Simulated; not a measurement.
# SeBeO4, a composed functional: a self-consistent calculation at fixed positions

Program: an electronic-structure code (development build), plane waves with its own PAW datasets. The cell is a known structure type with other elements put in, at an estimated volume, with no exact symmetry. It was generated, and needn't be a real material.

## Input

Lengths are in Å, energies in eV and positions fractional. Keys for the starting density, mixing and convergence are left out.

```yaml
crystal:
  lattice:
    - [0.00360409, 4.60578221, -0.00204929]
    - [4.6030917, 0.00360409, -0.00088846]
    - [2.30403032, 2.30626756, -3.53501143]
  atoms:
    - { symbol: Se, position: [0.972101, 0.006439, 0.014232] }
    - { symbol: Be, position: [0.750407, 0.267285, 0.521636] }
    - { symbol: O, position: [0.345681, 0.991236, 0.756919] }
    - { symbol: O, position: [0.006577, 0.112492, 0.289527] }
    - { symbol: O, position: [0.891203, 0.241601, 0.748349] }
    - { symbol: O, position: [0.738186, 0.634035, 0.261016] }
kpoints:
  mp_grid: { grid: [5, 5, 5], shift: [0.0, 0.0, 0.0] }
magnetization:
  spin_polarized: false
scf:
  occupations: { method: tetrahedron }
  lower_state_search: "off"
hamiltonian:
  pseudopotentials: { kind: paw }
  xc: { exchange: r2scan, correlation: pbesol }
basis:
  ecutwfc: 500
```

## Result

- Free energy: -7853.8157 eV per cell, -1308.9693 eV per atom (its zero depends on the PAW datasets)
- Valence electrons: 42
- k-points at the start of the run: 63
- Spin: not polarised

Electrons near each atom are the smooth valence density's integral over a sphere (radii in Å: Se 1.40, Be 1.31, O 0.95). The spheres may overlap, only waves up to 11 Å⁻¹ are summed, and the values aren't ionic charges.

| Atom | Electrons |
|---|---|
| Se 1 | 19.93 |
| Be 2 | 5.00 |
| O 3 | 5.99 |
| O 4 | 5.87 |
| O 5 | 6.35 |
| O 6 | 6.12 |

Long-wave Fourier components of the smooth valence density, as its integral over the cell times exp(-iG·r), in electrons:

| h k l | d, Å | Re | Im |
|---|---|---|---|
| 1 0 1 | 3.860 | 16.2 | -3.81 |
| 0 1 1 | 3.858 | 16.8 | 4.85 |
| 1 0 0 | 3.857 | 17.5 | 6.66 |
| 0 1 0 | 3.856 | 17.6 | -5.52 |
| 0 0 1 | 3.534 | 9.35 | -0.76 |
| 1 1 1 | 3.258 | 10.7 | 2.16 |
| 1 -1 0 | 3.253 | 11.9 | 2.36 |
| 1 1 2 | 2.397 | 10.6 | 11.4 |
| 1 1 0 | 2.394 | 9.89 | -10.3 |
| 1 -1 1 | 2.394 | 7.97 | -9.96 |
| 1 -1 -1 | 2.393 | 7.91 | 12.7 |
| 2 0 1 | 2.303 | 0.21 | 1.95 |
| 0 2 1 | 2.301 | 1.87 | -0.58 |
| 1 0 2 | 2.098 | 4.59 | -1.25 |

This state isn't known to be the ground state.
